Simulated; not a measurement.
# Cl8Li6Co, a composed functional: a self-consistent calculation at fixed positions

Program: an electronic-structure code (development build), plane waves with its own PAW datasets. The cell matches entry 1530129 of the Crystallography Open Database, at 0.992 times its volume per atom.

## Input

Lengths are in Å, energies in eV and positions fractional. Keys for the starting density, mixing and convergence are left out.

```yaml
crystal:
  lattice:
    - [0.0, 5.115494, 5.115494]
    - [5.115494, 0.0, 5.115494]
    - [5.115494, 5.115494, 0.0]
  atoms:
    - { symbol: Cl, position: [0.757, 0.243, 0.243] }
    - { symbol: Cl, position: [0.243, 0.757, 0.243] }
    - { symbol: Cl, position: [0.243, 0.757, 0.757] }
    - { symbol: Cl, position: [0.757, 0.243, 0.757] }
    - { symbol: Cl, position: [0.243, 0.243, 0.757] }
    - { symbol: Cl, position: [0.757, 0.757, 0.243] }
    - { symbol: Cl, position: [0.25, 0.25, 0.25] }
    - { symbol: Cl, position: [0.75, 0.75, 0.75] }
    - { symbol: Li, position: [0.5, 0.0, 0.0] }
    - { symbol: Li, position: [0.5, 0.0, 0.5] }
    - { symbol: Li, position: [0.0, 0.5, 0.5] }
    - { symbol: Li, position: [0.0, 0.5, 0.0] }
    - { symbol: Li, position: [0.5, 0.5, 0.0] }
    - { symbol: Li, position: [0.0, 0.0, 0.5] }
    - { symbol: Co, position: [0.0, 0.0, 0.0] }
kpoints:
  mp_grid: { grid: [3, 3, 3], shift: [0.0, 0.0, 0.0] }
magnetization:
  spin_polarized: false
scf:
  occupations: { method: fermi_dirac, width: 0.0117 }
  lower_state_search: "off"
hamiltonian:
  pseudopotentials: { kind: paw }
  xc: { exchange: r2scan, correlation: pbe }
basis:
  ecutwfc: 500
```

## Result

- Free energy: -15057.6070 eV per cell, -1003.8405 eV per atom (its zero depends on the PAW datasets)
- Energy extrapolated to zero smearing: -15057.6032 eV per cell
- Valence electrons: 91
- k-points at the start of the run: 4
- Spin: not polarised

Electrons near each atom are the smooth valence density's integral over a sphere (radii in Å: Cl 1.28, Li 1.40, Co 1.39). The spheres may overlap, only waves up to 11 Å⁻¹ are summed, and the values aren't ionic charges.

| Atom | Electrons |
|---|---|
| Cl 1 | 6.28 |
| Cl 2 | 6.28 |
| Cl 3 | 6.28 |
| Cl 4 | 6.28 |
| Cl 5 | 6.28 |
| Cl 6 | 6.28 |
| Cl 7 | 6.31 |
| Cl 8 | 6.31 |
| Li 9 | 2.63 |
| Li 10 | 2.63 |
| Li 11 | 2.63 |
| Li 12 | 2.63 |
| Li 13 | 2.63 |
| Li 14 | 2.63 |
| Co 15 | 16.13 |

Long-wave Fourier components of the smooth valence density, as its integral over the cell times exp(-iG·r), in electrons:

| h k l | d, Å | Re | Im |
|---|---|---|---|
| 0 0 1 | 5.907 | 17.0 | 0.00 |
| 0 1 0 | 5.907 | 17.0 | 0.00 |
| 1 0 0 | 5.907 | 17.0 | 0.00 |
| 1 1 1 | 5.907 | 17.0 | 0.00 |
| 0 1 1 | 5.115 | 10.4 | 0.00 |
| 1 0 1 | 5.115 | 10.4 | 0.00 |
| 1 1 0 | 5.115 | 10.4 | 0.00 |
| 0 1 -1 | 3.617 | 9.69 | 0.00 |
| 1 0 -1 | 3.617 | 9.69 | 0.00 |
| 1 1 2 | 3.617 | 9.69 | 0.00 |
| 1 2 1 | 3.617 | 9.69 | 0.00 |
| 1 -1 0 | 3.617 | 9.69 | 0.00 |
| 2 1 1 | 3.617 | 9.69 | 0.00 |
| 0 1 2 | 3.085 | 12.3 | 0.00 |

This state isn't known to be the ground state.
